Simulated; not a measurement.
# Yb2N2, PBE +U: a self-consistent calculation at fixed positions

Program: an electronic-structure code (development build), plane waves with its own PAW datasets. The cell is a known structure type with other elements put in, at an estimated volume. It was generated, and needn't be a real material.

## Input

Lengths are in Å, energies in eV and positions fractional. Keys for the starting density, mixing and convergence are left out.

```yaml
crystal:
  lattice:
    - [2.39820509, 2.39820509, 0.0]
    - [-2.39820509, 2.39820509, 0.0]
    - [0.0, 0.0, 4.79641018]
  atoms:
    - { symbol: Yb, position: [0.0, 0.0, 0.0], spin: 1.0 }
    - { symbol: Yb, position: [0.5, 0.5, 0.5], spin: 1.0 }
    - { symbol: "N", position: [0.0, 0.0, 0.5] }
    - { symbol: "N", position: [0.5, 0.5, 0.0] }
kpoints:
  mp_grid: { grid: [5, 5, 4], shift: [0.5, 0.5, 0.5] }
magnetization:
  spin_polarized: true
scf:
  occupations: { method: fermi_dirac, width: 0.0129 }
hamiltonian:
  pseudopotentials: { kind: paw }
  xc: pbe
  hubbard:
    projectors: all-electron-ortho-atomic
    sites: [{ species: Yb, l: f, u_eff: 4.36 }]
basis:
  ecutwfc: 420
```

## Result

- Free energy: -28361.4339 eV per cell, -7090.3585 eV per atom (its zero depends on the PAW datasets)
- Energy extrapolated to zero smearing: -28361.4339 eV per cell
- Valence electrons: 58
- k-points at the start of the run: 50 (the crystal's symmetry wasn't imposed)
- Spin: collinear
- Total spin moment of the cell: about 2.0 μB

Electrons near each atom are the smooth valence density's integral over a sphere (radii in Å: Yb 1.40, N 1.02). The spheres may overlap, only waves up to 11 Å⁻¹ are summed, and the values aren't ionic charges. The spin moments are the program's own, from other spheres that don't overlap.

| Atom | Electrons | Spin moment, μB |
|---|---|---|
| Yb 1 | 22.13 | 0.94 |
| Yb 2 | 22.13 | 0.94 |
| N 3 | 4.86 | 0.04 |
| N 4 | 4.86 | 0.04 |

Long-wave Fourier components of the smooth valence density, as its integral over the cell times exp(-iG·r), in electrons:

| h k l | d, Å | Re | Im |
|---|---|---|---|
| 0 1 1 | 2.769 | 24.4 | 0.00 |
| 0 1 -1 | 2.769 | 24.4 | 0.00 |
| 1 0 1 | 2.769 | 24.5 | 0.00 |
| 1 0 -1 | 2.769 | 24.4 | 0.00 |
| 0 0 2 | 2.398 | 33.4 | 0.00 |
| 1 1 0 | 2.398 | 33.4 | 0.00 |
| 1 -1 0 | 2.398 | 33.4 | 0.00 |
| 0 2 0 | 1.696 | 21.9 | 0.00 |
| 1 1 2 | 1.696 | 21.9 | 0.00 |
| 1 1 -2 | 1.696 | 21.9 | 0.00 |
| 1 -1 2 | 1.696 | 21.9 | 0.00 |
| 1 -1 -2 | 1.696 | 21.9 | 0.00 |
| 2 0 0 | 1.696 | 21.8 | 0.00 |
| 0 2 1 | 1.599 | 0.04 | 0.00 |

This state isn't known to be the ground state.
